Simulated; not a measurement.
# ErSe2Rb, a composed functional: a self-consistent calculation at fixed positions

Program: an electronic-structure code (development build), plane waves with its own PAW datasets. The cell is a known structure type with other elements put in, at an estimated volume. It was generated, and needn't be a real material.

## Input

Lengths are in Å, energies in eV and positions fractional. Keys for the starting density, mixing and convergence are left out.

```yaml
crystal:
  lattice:
    - [4.142247, 0.0, 0.0]
    - [-2.071124, 3.587293, 0.0]
    - [0.0, -2.391525, 7.820133]
  atoms:
    - { symbol: Er, position: [0.5, 0.0, 0.5] }
    - { symbol: Se, position: [0.2311, 0.4622, 0.6933] }
    - { symbol: Se, position: [0.7689, 0.5378, 0.3067] }
    - { symbol: Rb, position: [0.0, 0.0, 0.0] }
kpoints:
  mp_grid: { grid: [5, 5, 3], shift: [0.0, 0.0, 0.5] }
magnetization:
  spin_polarized: false
scf:
  occupations: { method: fermi_dirac, width: 0.07 }
  lower_state_search: standard
hamiltonian:
  pseudopotentials: { kind: paw }
  xc: { exchange: r2scan, correlation: pbe }
basis:
  ecutwfc: 500
```

## Result

- Free energy: -26335.0621 eV per cell, -6583.7655 eV per atom (its zero depends on the PAW datasets)
- Energy extrapolated to zero smearing: -26334.9453 eV per cell
- Valence electrons: 63
- k-points at the start of the run: 24
- Spin: not polarised

Electrons near each atom are the smooth valence density's integral over a sphere (radii in Å: Er 1.40, Se 1.40, Rb 1.40). The spheres may overlap, only waves up to 11 Å⁻¹ are summed, and the values aren't ionic charges.

| Atom | Electrons |
|---|---|
| Er 1 | 19.88 |
| Se 2 | 15.19 |
| Se 3 | 15.19 |
| Rb 4 | 7.50 |

Long-wave Fourier components of the smooth valence density, as its integral over the cell times exp(-iG·r), in electrons:

| h k l | d, Å | Re | Im |
|---|---|---|---|
| 0 0 1 | 7.820 | -23.1 | 0.00 |
| 0 0 2 | 3.910 | 2.83 | 0.00 |
| 1 0 0 | 3.546 | -7.95 | 0.00 |
| 1 -1 0 | 3.546 | -7.95 | 0.00 |
| 0 1 -1 | 3.546 | -7.94 | 0.00 |
| 1 -1 1 | 3.430 | -2.63 | 0.00 |
| 0 1 0 | 3.430 | -2.61 | 0.00 |
| 1 0 -1 | 3.430 | -2.63 | 0.00 |
| 0 1 -2 | 3.060 | 38.7 | 0.00 |
| 1 0 1 | 3.060 | 38.7 | 0.00 |
| 1 -1 -1 | 3.060 | 38.7 | 0.00 |
| 0 1 1 | 2.850 | 1.73 | 0.00 |
| 1 0 -2 | 2.850 | 1.74 | 0.00 |
| 1 -1 2 | 2.850 | 1.74 | 0.00 |

This state isn't known to be the ground state.
